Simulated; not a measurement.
# N4Be4Ca2, PBE: a self-consistent calculation at fixed positions

Program: an electronic-structure code (development build), plane waves with its own PAW datasets. The cell matches entry 1535033 of the Crystallography Open Database, at 0.979 times its volume per atom.

## Input

Lengths are in Å, energies in eV and positions fractional. Keys for the starting density, mixing and convergence are left out.

```yaml
crystal:
  lattice:
    - [-2.761439, 2.761439, 3.415962]
    - [2.761439, -2.761439, 3.415962]
    - [2.761439, 2.761439, -3.415962]
  atoms:
    - { symbol: "N", position: [0.3312, 0.8312, 0.1624] }
    - { symbol: "N", position: [0.8312, 0.6688, 0.5] }
    - { symbol: "N", position: [0.6688, 0.1688, 0.8376] }
    - { symbol: "N", position: [0.1688, 0.3312, 0.5] }
    - { symbol: Be, position: [0.8794, 0.3794, 0.2588] }
    - { symbol: Be, position: [0.3794, 0.1206, 0.5] }
    - { symbol: Be, position: [0.1206, 0.6206, 0.7412] }
    - { symbol: Be, position: [0.6206, 0.8794, 0.5] }
    - { symbol: Ca, position: [0.25, 0.25, 0.0] }
    - { symbol: Ca, position: [0.75, 0.75, 0.0] }
kpoints:
  mp_grid: { grid: [4, 4, 5], shift: [0.5, 0.5, 0.0] }
magnetization:
  spin_polarized: false
scf:
  occupations: { method: fermi_dirac }
  lower_state_search: "off"
hamiltonian:
  pseudopotentials: { kind: paw }
  xc: pbe
basis:
  ecutwfc: 420
```

## Result

- Free energy: -5551.5431 eV per cell, -555.1543 eV per atom (its zero depends on the PAW datasets)
- Energy extrapolated to zero smearing: -5551.5431 eV per cell
- Valence electrons: 48
- k-points at the start of the run: 26
- Spin: not polarised

Electrons near each atom are the smooth valence density's integral over a sphere (radii in Å: N 1.02, Be 1.31, Ca 1.40). The spheres may overlap, only waves up to 11 Å⁻¹ are summed, and the values aren't ionic charges.

| Atom | Electrons |
|---|---|
| N 1 | 5.10 |
| N 2 | 5.10 |
| N 3 | 5.10 |
| N 4 | 5.10 |
| Be 5 | 4.05 |
| Be 6 | 4.05 |
| Be 7 | 4.05 |
| Be 8 | 4.05 |
| Ca 9 | 8.56 |
| Ca 10 | 8.56 |

Long-wave Fourier components of the smooth valence density, as its integral over the cell times exp(-iG·r), in electrons:

| h k l | d, Å | Re | Im |
|---|---|---|---|
| 0 0 1 | 3.905 | 7.70 | 0.00 |
| 1 -1 0 | 3.905 | 7.70 | 0.00 |
| 1 1 -1 | 3.416 | 6.33 | 0.00 |
| 1 -1 1 | 2.761 | 3.70 | 0.00 |
| 1 -1 -1 | 2.761 | 3.70 | 0.00 |
| 0 2 -1 | 2.571 | -13.6 | 0.00 |
| 1 1 0 | 2.571 | -13.6 | 0.00 |
| 1 1 -2 | 2.571 | -13.6 | 0.00 |
| 2 0 -1 | 2.571 | -13.6 | 0.00 |
| 0 1 1 | 2.323 | 7.38 | 0.00 |
| 0 1 -2 | 2.323 | -7.38 | 0.00 |
| 1 0 1 | 2.323 | -7.38 | 0.00 |
| 1 0 -2 | 2.323 | 7.38 | 0.00 |
| 1 -2 0 | 2.323 | -7.38 | 0.00 |

This state isn't known to be the ground state.
